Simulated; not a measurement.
# LuCu5, PBE: a self-consistent calculation at fixed positions

Program: an electronic-structure code (development build), plane waves with its own PAW datasets. The cell matches entry 1524585 of the Crystallography Open Database, at 1.022 times its volume per atom.

## Input

Lengths are in Å, energies in eV and positions fractional. Keys for the starting density, mixing and convergence are left out.

```yaml
crystal:
  lattice:
    - [0.0, 3.510724, 3.510724]
    - [3.510724, 0.0, 3.510724]
    - [3.510724, 3.510724, 0.0]
  atoms:
    - { symbol: Lu, position: [0.0, 0.0, 0.0] }
    - { symbol: Cu, position: [0.625, 0.625, 0.625] }
    - { symbol: Cu, position: [0.125, 0.625, 0.625] }
    - { symbol: Cu, position: [0.625, 0.625, 0.125] }
    - { symbol: Cu, position: [0.625, 0.125, 0.625] }
    - { symbol: Cu, position: [0.25, 0.25, 0.25] }
kpoints:
  mp_grid: { grid: [5, 5, 5], shift: [0.0, 0.0, 0.0] }
magnetization:
  spin_polarized: false
scf:
  occupations: { method: fermi_dirac }
  lower_state_search: "off"
hamiltonian:
  pseudopotentials: { kind: paw }
  xc: pbe
basis:
  ecutwfc: 420
```

## Result

- Free energy: -47859.3547 eV per cell, -7976.5591 eV per atom (its zero depends on the PAW datasets)
- Energy extrapolated to zero smearing: -47859.2648 eV per cell
- Valence electrons: 120
- k-points at the start of the run: 10
- Spin: not polarised

Electrons near each atom are the smooth valence density's integral over a sphere (radii in Å: Lu 1.40, Cu 1.40). The spheres may overlap, only waves up to 11 Å⁻¹ are summed, and the values aren't ionic charges.

| Atom | Electrons |
|---|---|
| Lu 1 | 22.72 |
| Cu 2 | 18.75 |
| Cu 3 | 18.75 |
| Cu 4 | 18.75 |
| Cu 5 | 18.75 |
| Cu 6 | 18.14 |

Long-wave Fourier components of the smooth valence density, as its integral over the cell times exp(-iG·r), in electrons:

| h k l | d, Å | Re | Im |
|---|---|---|---|
| 0 0 1 | 4.054 | -3.14 | 6.73 |
| 0 1 0 | 4.054 | -3.14 | 6.73 |
| 1 0 0 | 4.054 | -3.14 | 6.73 |
| 1 1 1 | 4.054 | -3.14 | -6.73 |
| 0 1 1 | 3.511 | 3.10 | 0.00 |
| 1 0 1 | 3.511 | 3.10 | 0.00 |
| 1 1 0 | 3.511 | 3.10 | 0.00 |
| 0 1 -1 | 2.482 | 28.3 | 0.00 |
| 1 0 -1 | 2.482 | 28.3 | 0.00 |
| 1 1 2 | 2.482 | 28.3 | 0.00 |
| 1 2 1 | 2.482 | 28.3 | 0.00 |
| 1 -1 0 | 2.482 | 28.3 | 0.00 |
| 2 1 1 | 2.482 | 28.3 | 0.00 |
| 0 1 2 | 2.117 | 30.0 | 28.6 |

This state isn't known to be the ground state.
